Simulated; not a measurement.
# Os8Tm4, PBE: a self-consistent calculation at fixed positions

Program: an electronic-structure code (development build), plane waves with its own PAW datasets. The cell is a known structure type with other elements put in, at an estimated volume. It was generated, and needn't be a real material.

## Input

Lengths are in Å, energies in eV and positions fractional. Keys for the starting density, mixing and convergence are left out.

```yaml
crystal:
  lattice:
    - [5.168272, 0.0, 0.0]
    - [-2.584136, 4.475856, 0.0]
    - [0.0, 0.0, 8.587552]
  atoms:
    - { symbol: Os, position: [0.0, 0.0, 0.0] }
    - { symbol: Os, position: [0.0, 0.0, 0.5] }
    - { symbol: Os, position: [0.833, 0.666, 0.25] }
    - { symbol: Os, position: [0.167, 0.833, 0.75] }
    - { symbol: Os, position: [0.334, 0.167, 0.25] }
    - { symbol: Os, position: [0.167, 0.334, 0.75] }
    - { symbol: Os, position: [0.833, 0.167, 0.25] }
    - { symbol: Os, position: [0.666, 0.833, 0.75] }
    - { symbol: Tm, position: [0.3333, 0.6667, 0.063] }
    - { symbol: Tm, position: [0.6666, 0.3333, 0.563] }
    - { symbol: Tm, position: [0.3333, 0.6667, 0.437] }
    - { symbol: Tm, position: [0.6667, 0.3334, 0.937] }
kpoints:
  mp_grid: { grid: [4, 4, 2], shift: [0.0, 0.0, 0.0] }
magnetization:
  spin_polarized: false
scf:
  occupations: { method: gaussian, width: 0.0156 }
  lower_state_search: "off"
hamiltonian:
  pseudopotentials: { kind: paw }
  xc: pbe
basis:
  ecutwfc: 420
```

## Result

- Free energy: -142722.5886 eV per cell, -11893.5491 eV per atom (its zero depends on the PAW datasets)
- Energy extrapolated to zero smearing: -142722.5852 eV per cell
- Valence electrons: 220
- k-points at the start of the run: 14
- Spin: not polarised

Electrons near each atom are the smooth valence density's integral over a sphere (radii in Å: Os 1.40, Tm 1.40). The spheres may overlap, only waves up to 11 Å⁻¹ are summed, and the values aren't ionic charges.

| Atom | Electrons |
|---|---|
| Os 1 | 15.18 |
| Os 2 | 15.18 |
| Os 3 | 15.24 |
| Os 4 | 15.24 |
| Os 5 | 15.24 |
| Os 6 | 15.24 |
| Os 7 | 15.24 |
| Os 8 | 15.24 |
| Tm 9 | 21.15 |
| Tm 10 | 21.15 |
| Tm 11 | 21.15 |
| Tm 12 | 21.15 |

Long-wave Fourier components of the smooth valence density, as its integral over the cell times exp(-iG·r), in electrons:

| h k l | d, Å | Re | Im |
|---|---|---|---|
| 0 1 0 | 4.476 | -1.41 | 0.01 |
| 1 0 0 | 4.476 | -1.41 | -0.01 |
| 1 -1 0 | 4.476 | -1.42 | -0.01 |
| 0 0 2 | 4.294 | 4.69 | 0.00 |
| 0 1 1 | 3.969 | 4.36 | 0.00 |
| 0 1 -1 | 3.969 | -4.38 | 0.01 |
| 1 0 1 | 3.969 | -4.36 | 0.00 |
| 1 0 -1 | 3.969 | 4.38 | 0.01 |
| 1 -1 1 | 3.969 | 4.36 | 0.01 |
| 1 -1 -1 | 3.969 | -4.36 | -0.01 |
| 0 1 2 | 3.099 | -13.0 | 0.00 |
| 0 1 -2 | 3.099 | -12.9 | 0.01 |
| 1 0 2 | 3.099 | -13.0 | 0.00 |
| 1 0 -2 | 3.099 | -12.9 | -0.01 |

This state isn't known to be the ground state.
